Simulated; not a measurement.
# Ca4Na2As4, PBE: a self-consistent calculation at fixed positions

Program: an electronic-structure code (development build), plane waves with its own PAW datasets. The cell is a known structure type with other elements put in, at an estimated volume. It was generated, and needn't be a real material.

## Input

Lengths are in Å, energies in eV and positions fractional. Keys for the starting density, mixing and convergence are left out.

```yaml
crystal:
  lattice:
    - [4.345632, 0.0, 0.0]
    - [2.172816, -8.309235, 0.0]
    - [0.0, 0.0, -7.190333]
  atoms:
    - { symbol: Ca, position: [0.30024, 0.39952, 0.4339] }
    - { symbol: Ca, position: [0.69976, 0.60048, 0.9339] }
    - { symbol: Ca, position: [0.46813, 0.06374, 0.77097] }
    - { symbol: Ca, position: [0.53187, 0.93626, 0.27097] }
    - { symbol: Na, position: [0.09918, 0.80164, 0.60716] }
    - { symbol: Na, position: [0.90082, 0.19836, 0.10716] }
    - { symbol: As, position: [0.06407, 0.87186, 0.98353] }
    - { symbol: As, position: [0.93593, 0.12814, 0.48353] }
    - { symbol: As, position: [0.32003, 0.35994, 0.99999] }
    - { symbol: As, position: [0.67997, 0.64006, 0.49999] }
kpoints:
  mp_grid: { grid: [4, 2, 3], shift: [0.5, 0.0, 0.0] }
magnetization:
  spin_polarized: false
scf:
  occupations: { method: fermi_dirac }
  lower_state_search: "off"
hamiltonian:
  pseudopotentials: { kind: paw }
  xc: pbe
basis:
  ecutwfc: 420
```

## Result

- Free energy: -29672.3454 eV per cell, -2967.2345 eV per atom (its zero depends on the PAW datasets)
- Energy extrapolated to zero smearing: -29672.2087 eV per cell
- Valence electrons: 118
- k-points at the start of the run: 8
- Spin: not polarised

Electrons near each atom are the smooth valence density's integral over a sphere (radii in Å: Ca 1.40, Na 1.40, As 1.40). The spheres may overlap, only waves up to 11 Å⁻¹ are summed, and the values aren't ionic charges.

| Atom | Electrons |
|---|---|
| Ca 1 | 8.39 |
| Ca 2 | 8.39 |
| Ca 3 | 8.45 |
| Ca 4 | 8.45 |
| Na 5 | 8.53 |
| Na 6 | 8.53 |
| As 7 | 14.05 |
| As 8 | 14.05 |
| As 9 | 14.04 |
| As 10 | 14.04 |

Long-wave Fourier components of the smooth valence density, as its integral over the cell times exp(-iG·r), in electrons:

| h k l | d, Å | Re | Im |
|---|---|---|---|
| 0 1 0 | 8.309 | 9.04 | 0.00 |
| 0 1 1 | 5.437 | -9.00 | -5.49 |
| 0 1 -1 | 5.437 | 9.00 | -5.49 |
| 1 0 0 | 4.204 | 6.01 | 0.00 |
| 1 1 0 | 4.204 | 6.00 | 0.00 |
| 0 2 0 | 4.155 | -3.40 | 0.00 |
| 1 0 1 | 3.629 | 3.66 | -12.0 |
| 1 0 -1 | 3.629 | -3.66 | -12.0 |
| 1 1 1 | 3.629 | -3.67 | 12.0 |
| 1 1 -1 | 3.629 | 3.67 | 12.0 |
| 0 2 1 | 3.597 | 6.36 | 25.6 |
| 0 2 -1 | 3.597 | -6.36 | 25.6 |
| 0 0 2 | 3.595 | 44.1 | 3.60 |
| 1 2 0 | 3.419 | 24.7 | 0.00 |

This state isn't known to be the ground state.
